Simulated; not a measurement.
# Ga4Se4, revPBE: a self-consistent calculation at fixed positions

Program: an electronic-structure code (development build), plane waves with its own PAW datasets. The cell matches entry 9008968 of the Crystallography Open Database, at 0.990 times its volume per atom.

## Input

Lengths are in Å, energies in eV and positions fractional. Keys for the starting density, mixing and convergence are left out.

```yaml
crystal:
  lattice:
    - [3.72887067, 0.0, 0.0]
    - [-1.86443533, 3.22929966, 0.0]
    - [0.0, 0.0, 15.86314596]
  atoms:
    - { symbol: Ga, position: [0.33333, 0.66667, 0.177] }
    - { symbol: Ga, position: [0.66666, 0.33333, 0.677] }
    - { symbol: Ga, position: [0.33333, 0.66667, 0.323] }
    - { symbol: Ga, position: [0.66667, 0.33334, 0.823] }
    - { symbol: Se, position: [0.33333, 0.66667, 0.6] }
    - { symbol: Se, position: [0.66666, 0.33333, 0.1] }
    - { symbol: Se, position: [0.33333, 0.66667, 0.9] }
    - { symbol: Se, position: [0.66667, 0.33334, 0.4] }
kpoints:
  mp_grid: { grid: [6, 6, 2], shift: [0.0, 0.0, 0.0] }
magnetization:
  spin_polarized: false
scf:
  occupations: { method: fermi_dirac }
  lower_state_search: "off"
hamiltonian:
  pseudopotentials: { kind: paw }
  xc: revpbe
total_charge: 2
basis:
  ecutwfc: 420
```

## Result

- Free energy: -37059.2467 eV per cell, -4632.4058 eV per atom (its zero depends on the PAW datasets)
- Energy extrapolated to zero smearing: -37059.1754 eV per cell
- Valence electrons: 114
- k-points at the start of the run: 14
- Spin: not polarised

Electrons near each atom are the smooth valence density's integral over a sphere (radii in Å: Ga 1.40, Se 1.40). The spheres may overlap, only waves up to 11 Å⁻¹ are summed, and the values aren't ionic charges.

| Atom | Electrons |
|---|---|
| Ga 1 | 12.04 |
| Ga 2 | 12.04 |
| Ga 3 | 12.04 |
| Ga 4 | 12.04 |
| Se 5 | 14.89 |
| Se 6 | 14.89 |
| Se 7 | 14.89 |
| Se 8 | 14.89 |

Long-wave Fourier components of the smooth valence density, as its integral over the cell times exp(-iG·r), in electrons:

| h k l | d, Å | Re | Im |
|---|---|---|---|
| 0 0 2 | 7.932 | -10.9 | 0.00 |
| 0 0 4 | 3.966 | -51.3 | 0.00 |
| 0 1 0 | 3.229 | -41.5 | 0.00 |
| 1 -1 0 | 3.229 | -41.5 | 0.00 |
| 1 0 0 | 3.229 | -41.5 | 0.00 |
| 0 1 1 | 3.164 | 6.01 | 0.00 |
| 0 1 -1 | 3.164 | -6.01 | 0.00 |
| 1 -1 1 | 3.164 | 6.01 | 0.00 |
| 1 -1 -1 | 3.164 | -6.01 | 0.00 |
| 1 0 1 | 3.164 | -6.01 | 0.00 |
| 1 0 -1 | 3.164 | 6.01 | 0.00 |
| 0 1 2 | 2.991 | 4.45 | 0.00 |
| 0 1 -2 | 2.991 | 4.45 | 0.00 |
| 1 0 2 | 2.991 | 4.45 | 0.00 |

This state isn't known to be the ground state.
